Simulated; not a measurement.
# Pt, a composed functional: a self-consistent calculation at fixed positions

Program: an electronic-structure code (development build), plane waves with its own PAW datasets. The cell is a known structure type with other elements put in, then strained and with its atoms displaced. It was generated, and needn't be a real material.

## Input

Lengths are in Å, energies in eV and positions fractional. Keys for the starting density, mixing and convergence are left out.

```yaml
crystal:
  lattice:
    - [-2.006502, 1.875903, 1.975251]
    - [2.058199, -1.940126, 2.091172]
    - [1.986429, 1.920054, -2.039475]
  atoms:
    - { symbol: Pt, position: [0.955207, 0.983614, 0.97662] }
kpoints:
  mp_grid: { grid: [7, 6, 6], shift: [0.0, 0.0, 0.0] }
magnetization:
  spin_polarized: false
scf:
  occupations: { method: tetrahedron }
  lower_state_search: "off"
hamiltonian:
  pseudopotentials: { kind: paw }
  xc: { exchange: pbe, correlation: pbe }
basis:
  ecutwfc: 420
```

## Result

- Free energy: -12520.4574 eV per cell, -12520.4574 eV per atom (its zero depends on the PAW datasets)
- Valence electrons: 18
- k-points at the start of the run: 128
- Spin: not polarised

Electrons near each atom are the smooth valence density's integral over a sphere (radii in Å: Pt 1.40). The spheres may overlap, only waves up to 11 Å⁻¹ are summed, and the values aren't ionic charges.

| Atom | Electrons |
|---|---|
| Pt 1 | 16.34 |

Long-wave Fourier components of the smooth valence density, as its integral over the cell times exp(-iG·r), in electrons:

| h k l | d, Å | Re | Im |
|---|---|---|---|
| 0 1 0 | 2.903 | 10.4 | 1.07 |
| 1 0 -1 | 2.831 | 10.1 | 1.37 |
| 0 1 -1 | 2.820 | 10.1 | -0.45 |
| 1 -1 0 | 2.780 | 9.86 | 1.78 |
| 0 0 1 | 2.754 | 9.81 | 1.45 |
| 1 0 0 | 2.729 | 9.45 | 2.73 |
| 1 1 -1 | 2.032 | 6.47 | 1.57 |
| 1 -1 -1 | 2.022 | 6.60 | 0.21 |
| 1 -1 1 | 1.897 | 5.59 | 1.89 |
| 0 2 -1 | 1.674 | 4.50 | 0.27 |
| 1 -2 0 | 1.663 | 4.43 | 0.34 |
| 1 1 -2 | 1.640 | 4.28 | 0.39 |
| 0 1 1 | 1.633 | 4.11 | 1.05 |
| 1 1 0 | 1.630 | 3.92 | 1.59 |

This state isn't known to be the ground state.
